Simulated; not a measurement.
# Pt3Mn, PBE0: a self-consistent calculation at fixed positions

Program: an electronic-structure code (development build), plane waves with its own PAW datasets. The cell is a known structure type with other elements put in, then strained and with its atoms displaced. It was generated, and needn't be a real material.

## Input

Lengths are in Å, energies in eV and positions fractional. Keys for the starting density, mixing and convergence are left out.

```yaml
crystal:
  lattice:
    - [3.750455, -0.009544, 0.015484]
    - [-0.009544, 3.756552, -0.007196]
    - [0.015484, -0.007196, 3.789496]
  atoms:
    - { symbol: Pt, position: [0.912801, 0.436563, 0.438102] }
    - { symbol: Pt, position: [0.420362, 0.996704, 0.511174] }
    - { symbol: Pt, position: [0.525237, 0.462534, 0.052599] }
    - { symbol: Mn, position: [0.141771, 0.996831, 0.031302], spin: 4.5 }
kpoints:
  mp_grid: { grid: [3, 3, 3], shift: [0, 0, 0] }
magnetization:
  spin_polarized: true
scf:
  occupations: { method: fermi_dirac }
hamiltonian:
  pseudopotentials: { kind: paw }
  xc: pbe0
basis:
  ecutwfc: 420
```

## Result

The hybrid ran on the mesh above. Its free energy and density were then corrected to a 5×5×5 mesh, by adding the change that a PBE run showed between the two meshes.

- Free energy: -41459.4969 eV per cell, -10364.8742 eV per atom (its zero depends on the PAW datasets)
- Valence electrons: 69
- k-points at the start of the run: 14
- Spin: collinear
- Total spin moment of the cell: about 4.2 μB

Electrons near each atom are the smooth valence density's integral over a sphere (radii in Å: Pt 1.40, Mn 1.40). The spheres may overlap, only waves up to 11 Å⁻¹ are summed, and the values aren't ionic charges. The spin moments are the program's own, from other spheres that don't overlap.

| Atom | Electrons | Spin moment, μB |
|---|---|---|
| Pt 1 | 17.99 | 0.04 |
| Pt 2 | 17.87 | 0.16 |
| Pt 3 | 18.09 | 0.04 |
| Mn 4 | 15.77 | 3.53 |

Long-wave Fourier components of the smooth valence density, as its integral over the cell times exp(-iG·r), in electrons:

| h k l | d, Å | Re | Im |
|---|---|---|---|
| 0 0 1 | 3.789 | -1.22 | -10.5 |
| 0 1 0 | 3.756 | 0.17 | -7.53 |
| 1 0 0 | 3.750 | -5.71 | -6.58 |
| 1 0 1 | 2.677 | -1.07 | -7.81 |
| 0 1 -1 | 2.673 | 1.27 | -3.91 |
| 0 1 1 | 2.663 | -3.02 | 6.48 |
| 1 -1 0 | 2.661 | -3.29 | -17.2 |
| 1 0 -1 | 2.655 | -3.51 | -4.13 |
| 1 1 0 | 2.647 | 1.80 | -19.2 |
| 1 -1 1 | 2.186 | 22.3 | -5.48 |
| 1 1 1 | 2.173 | 19.2 | 1.33 |
| 1 -1 -1 | 2.169 | 26.7 | -3.69 |
| 1 1 -1 | 2.167 | 25.3 | 5.72 |
| 0 0 2 | 1.895 | 20.9 | -3.03 |

This state isn't known to be the ground state.
